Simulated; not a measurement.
# Se4Ga2Cd, revPBE: a self-consistent calculation at fixed positions

Program: an electronic-structure code (development build), plane waves with its own PAW datasets. The cell matches entry 1537373 of the Crystallography Open Database, at 1.030 times its volume per atom.

## Input

Lengths are in Å, energies in eV and positions fractional. Keys for the starting density, mixing and convergence are left out.

```yaml
crystal:
  lattice:
    - [0.0, 5.800246, 0.0]
    - [5.800246, 0.0, 0.0]
    - [2.900123, 2.900123, -5.418478]
  atoms:
    - { symbol: Se, position: [0.39, 0.38, 0.74] }
    - { symbol: Se, position: [0.62, 0.13, 0.26] }
    - { symbol: Se, position: [0.87, 0.88, 0.74] }
    - { symbol: Se, position: [0.12, 0.61, 0.26] }
    - { symbol: Ga, position: [0.75, 0.25, 0.5] }
    - { symbol: Ga, position: [0.5, 0.5, 0.0] }
    - { symbol: Cd, position: [0.0, 0.0, 0.0] }
kpoints:
  mp_grid: { grid: [4, 4, 4], shift: [0.0, 0.0, 0.0] }
magnetization:
  spin_polarized: false
scf:
  occupations: { method: fermi_dirac }
  lower_state_search: "off"
hamiltonian:
  pseudopotentials: { kind: paw }
  xc: revpbe
basis:
  ecutwfc: 420
```

## Result

- Free energy: -37731.7978 eV per cell, -5390.2568 eV per atom (its zero depends on the PAW datasets)
- Energy extrapolated to zero smearing: -37731.7977 eV per cell
- Valence electrons: 110
- k-points at the start of the run: 14
- Spin: not polarised

Electrons near each atom are the smooth valence density's integral over a sphere (radii in Å: Se 1.40, Ga 1.40, Cd 1.40). The spheres may overlap, only waves up to 11 Å⁻¹ are summed, and the values aren't ionic charges.

| Atom | Electrons |
|---|---|
| Se 1 | 15.12 |
| Se 2 | 15.12 |
| Se 3 | 15.12 |
| Se 4 | 15.12 |
| Ga 5 | 12.20 |
| Ga 6 | 12.04 |
| Cd 7 | 18.92 |

Long-wave Fourier components of the smooth valence density, as its integral over the cell times exp(-iG·r), in electrons:

| h k l | d, Å | Re | Im |
|---|---|---|---|
| 0 0 1 | 5.418 | 13.8 | 0.00 |
| 0 1 0 | 5.114 | 4.79 | -12.3 |
| 1 0 0 | 5.114 | 4.79 | 12.3 |
| 0 1 1 | 5.114 | 4.79 | 12.3 |
| 1 0 1 | 5.114 | 4.79 | -12.3 |
| 1 1 1 | 4.101 | 15.7 | 0.00 |
| 1 -1 0 | 4.101 | 15.7 | 0.00 |
| 1 1 0 | 3.270 | 33.1 | 45.9 |
| 1 -1 1 | 3.270 | 33.1 | 45.9 |
| 1 -1 -1 | 3.270 | 33.1 | -45.9 |
| 1 1 2 | 3.270 | 33.1 | -45.9 |
| 0 1 2 | 3.066 | 5.64 | -8.08 |
| 0 1 -1 | 3.066 | 5.64 | 8.08 |
| 1 0 2 | 3.066 | 5.64 | 8.08 |

This state isn't known to be the ground state.
